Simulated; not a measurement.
# SnCo2Cl6C, r2SCAN: a self-consistent calculation at fixed positions

Program: an electronic-structure code (development build), plane waves with its own PAW datasets. The cell is a crystal's, with a point defect. It was generated, and needn't be a real material.

## Input

Lengths are in Å, energies in eV and positions fractional. Keys for the starting density, mixing and convergence are left out.

```yaml
crystal:
  lattice:
    - [0.036838, 4.801039, 4.789296]
    - [4.876099, -0.008775, 4.834909]
    - [4.828641, 4.799195, 0.038683]
  atoms:
    - { symbol: Sn, position: [0.995621, 0.997047, 0.99956] }
    - { symbol: Co, position: [0.261886, 0.233567, 0.250393] }
    - { symbol: Co, position: [0.731736, 0.748844, 0.75597] }
    - { symbol: Cl, position: [0.784135, 0.220341, 0.222069] }
    - { symbol: Cl, position: [0.231938, 0.782902, 0.228964] }
    - { symbol: Cl, position: [0.230835, 0.742248, 0.786175] }
    - { symbol: Cl, position: [0.758598, 0.223611, 0.780092] }
    - { symbol: Cl, position: [0.253916, 0.237113, 0.758019] }
    - { symbol: Cl, position: [0.765966, 0.758785, 0.253515] }
    - { symbol: C, position: [0.500265, 0.480046, 0.56209] }
kpoints:
  mp_grid: { grid: [3, 3, 3], shift: [0.5, 0.5, 0.0] }
magnetization:
  spin_polarized: false
scf:
  occupations: { method: fermi_dirac }
  lower_state_search: "off"
hamiltonian:
  pseudopotentials: { kind: paw }
  xc: r2scan
basis:
  ecutwfc: 500
```

## Result

- Free energy: -23042.1601 eV per cell, -2304.2160 eV per atom (its zero depends on the PAW datasets)
- Energy extrapolated to zero smearing: -23041.8260 eV per cell
- Valence electrons: 94
- k-points at the start of the run: 14
- Spin: not polarised

Electrons near each atom are the smooth valence density's integral over a sphere (radii in Å: Sn 1.40, Co 1.39, Cl 1.28, C 1.06). The spheres may overlap, only waves up to 11 Å⁻¹ are summed, and the values aren't ionic charges.

| Atom | Electrons |
|---|---|
| Sn 1 | 13.14 |
| Co 2 | 15.66 |
| Co 3 | 15.66 |
| Cl 4 | 6.40 |
| Cl 5 | 6.34 |
| Cl 6 | 6.31 |
| Cl 7 | 6.37 |
| Cl 8 | 6.26 |
| Cl 9 | 6.33 |
| C 10 | 3.01 |

Long-wave Fourier components of the smooth valence density, as its integral over the cell times exp(-iG·r), in electrons:

| h k l | d, Å | Re | Im |
|---|---|---|---|
| 0 1 0 | 5.593 | 13.4 | -0.02 |
| 1 1 1 | 5.580 | 12.1 | 1.33 |
| 1 0 0 | 5.523 | 8.54 | 0.17 |
| 0 0 1 | 5.521 | 13.2 | 1.02 |
| 0 1 1 | 4.833 | -4.54 | -3.32 |
| 1 0 1 | 4.804 | -4.84 | -2.68 |
| 1 1 0 | 4.792 | -4.94 | 0.01 |
| 1 2 1 | 3.433 | 29.8 | 2.17 |
| 1 -1 0 | 3.411 | 30.0 | -0.85 |
| 1 1 2 | 3.404 | 29.6 | -0.79 |
| 0 1 -1 | 3.395 | 29.6 | 3.98 |
| 2 1 1 | 3.390 | 29.4 | 3.13 |
| 1 0 -1 | 3.374 | 29.7 | 3.00 |
| 0 2 1 | 2.927 | 3.05 | -0.20 |

This state isn't known to be the ground state.
